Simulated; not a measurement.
# Pb2Cl2H4, HSE06: a self-consistent calculation at fixed positions

Program: an electronic-structure code (development build), plane waves with its own PAW datasets. The cell is a known structure type with other elements put in, then strained and with its atoms displaced. It was generated, and needn't be a real material.

## Input

Lengths are in Å, energies in eV and positions fractional. Keys for the starting density, mixing and convergence are left out.

```yaml
crystal:
  lattice:
    - [-0.012367, 3.917479, -0.006605]
    - [5.289554, -1.975511, 0.003472]
    - [-2.069957, 1.975894, -6.258262]
  atoms:
    - { symbol: Pb, position: [0.187401, 0.095795, 0.749721] }
    - { symbol: Pb, position: [0.828526, 0.904305, 0.240673] }
    - { symbol: Cl, position: [0.431263, 0.668258, 0.805925] }
    - { symbol: Cl, position: [0.56718, 0.307228, 0.186997] }
    - { symbol: H, position: [0.202325, 0.809863, 0.415381] }
    - { symbol: H, position: [0.794163, 0.19113, 0.583436] }
    - { symbol: H, position: [0.092472, 0.631245, 0.416088] }
    - { symbol: H, position: [0.901749, 0.374614, 0.579328] }
kpoints:
  mp_grid: { grid: [3, 2, 2], shift: [0, 0, 0] }
magnetization:
  spin_polarized: false
scf:
  occupations: { method: fermi_dirac }
hamiltonian:
  pseudopotentials: { kind: paw }
  xc: hse06
basis:
  ecutwfc: 420
```

## Result

The hybrid ran on the mesh above. Its free energy and density were then corrected to a 5×4×3 mesh, by adding the change that a PBE run showed between the two meshes.

- Free energy: -26043.3406 eV per cell, -3255.4176 eV per atom (its zero depends on the PAW datasets)
- Valence electrons: 46
- k-points at the start of the run: 8
- Spin: not polarised

Electrons near each atom are the smooth valence density's integral over a sphere (radii in Å: Pb 1.40, Cl 1.28, H 0.66). The spheres may overlap, only waves up to 11 Å⁻¹ are summed, and the values aren't ionic charges.

| Atom | Electrons |
|---|---|
| Pb 1 | 11.83 |
| Pb 2 | 11.81 |
| Cl 3 | 6.20 |
| Cl 4 | 6.20 |
| H 5 | 0.69 |
| H 6 | 0.67 |
| H 7 | 0.63 |
| H 8 | 0.62 |

Long-wave Fourier components of the smooth valence density, as its integral over the cell times exp(-iG·r), in electrons:

| h k l | d, Å | Re | Im |
|---|---|---|---|
| 0 0 1 | 6.255 | 1.92 | 0.11 |
| 0 1 0 | 5.017 | 12.4 | -0.35 |
| 0 1 -1 | 4.698 | -4.71 | 0.74 |
| 1 -1 1 | 3.625 | 2.70 | 0.29 |
| 1 0 0 | 3.607 | 1.11 | -0.38 |
| 0 1 1 | 3.425 | 3.18 | -0.52 |
| 1 -1 0 | 3.403 | 12.0 | -0.79 |
| 1 0 1 | 3.398 | 13.2 | -0.35 |
| 0 1 -2 | 3.131 | -4.53 | 1.00 |
| 0 0 2 | 3.127 | -19.4 | -1.13 |
| 1 -1 2 | 2.924 | -17.0 | -0.02 |
| 1 0 -1 | 2.908 | -17.8 | 1.09 |
| 0 2 -1 | 2.630 | -16.4 | -0.41 |
| 1 -2 1 | 2.626 | 4.60 | -0.50 |

This state isn't known to be the ground state.
